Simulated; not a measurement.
# AuRe, r2SCAN: a self-consistent calculation at fixed positions

Program: an electronic-structure code (development build), plane waves with its own PAW datasets. The system is an isolated atom, molecule or cluster in a periodic box.

## Input

Lengths are in Å, energies in eV and positions fractional. Keys for the starting density, mixing and convergence are left out.

```yaml
crystal:
  lattice:
    - [12.192711, 0.0, 0.0]
    - [0.0, 11.109164, 0.0]
    - [0.0, 0.0, 9.538881]
  atoms:
    - { symbol: Au, position: [0.651036406, 0.394895278, 0.441978636], spin: 1.0 }
    - { symbol: Re, position: [0.348963594, 0.605104722, 0.558021364], spin: 5.0 }
kpoints:
  mp_grid: { grid: [1, 1, 1], shift: [0.0, 0.0, 0.0] }
magnetization:
  spin_polarized: true
scf:
  occupations: { method: fermi_dirac }
hamiltonian:
  pseudopotentials: { kind: paw }
  xc: r2scan
basis:
  ecutwfc: 500
```

## Result

- Free energy: -24033.5778 eV per cell, -12016.7889 eV per atom (its zero depends on the PAW datasets)
- Energy extrapolated to zero smearing: -24033.5692 eV per cell
- Valence electrons: 34
- k-points at the start of the run: 1
- Spin: collinear
- Total spin moment of the cell: about 6.0 μB

Electrons near each atom are the smooth valence density's integral over a sphere (radii in Å: Au 1.40, Re 1.40). The spheres may overlap, only waves up to 11 Å⁻¹ are summed, and the values aren't ionic charges. The spin moments are the program's own, from other spheres that don't overlap.

| Atom | Electrons | Spin moment, μB |
|---|---|---|
| Au 1 | 17.62 | 0.67 |
| Re 2 | 12.89 | 5.13 |

Long-wave Fourier components of the smooth valence density, as its integral over the cell times exp(-iG·r), in electrons:

| h k l | d, Å | Re | Im |
|---|---|---|---|
| 1 0 0 | 12.193 | -19.1 | 3.53 |
| 0 1 0 | 11.109 | -25.7 | -2.65 |
| 0 0 1 | 9.539 | -29.9 | -1.54 |
| 1 1 0 | 8.212 | 30.0 | -1.22 |
| 1 -1 0 | 8.212 | -1.16 | -4.35 |
| 1 0 1 | 7.513 | 25.7 | -2.37 |
| 1 0 -1 | 7.513 | 7.88 | -4.18 |
| 0 1 1 | 7.237 | 15.9 | 3.68 |
| 0 1 -1 | 7.237 | 29.3 | 1.25 |
| 1 1 1 | 6.223 | -29.5 | -0.32 |
| 1 1 -1 | 6.223 | -23.5 | 2.59 |
| 1 -1 1 | 6.223 | -9.49 | 4.05 |
| 1 -1 -1 | 6.223 | 11.5 | 3.99 |
| 2 0 0 | 6.096 | -9.40 | -4.09 |

This state isn't known to be the ground state.
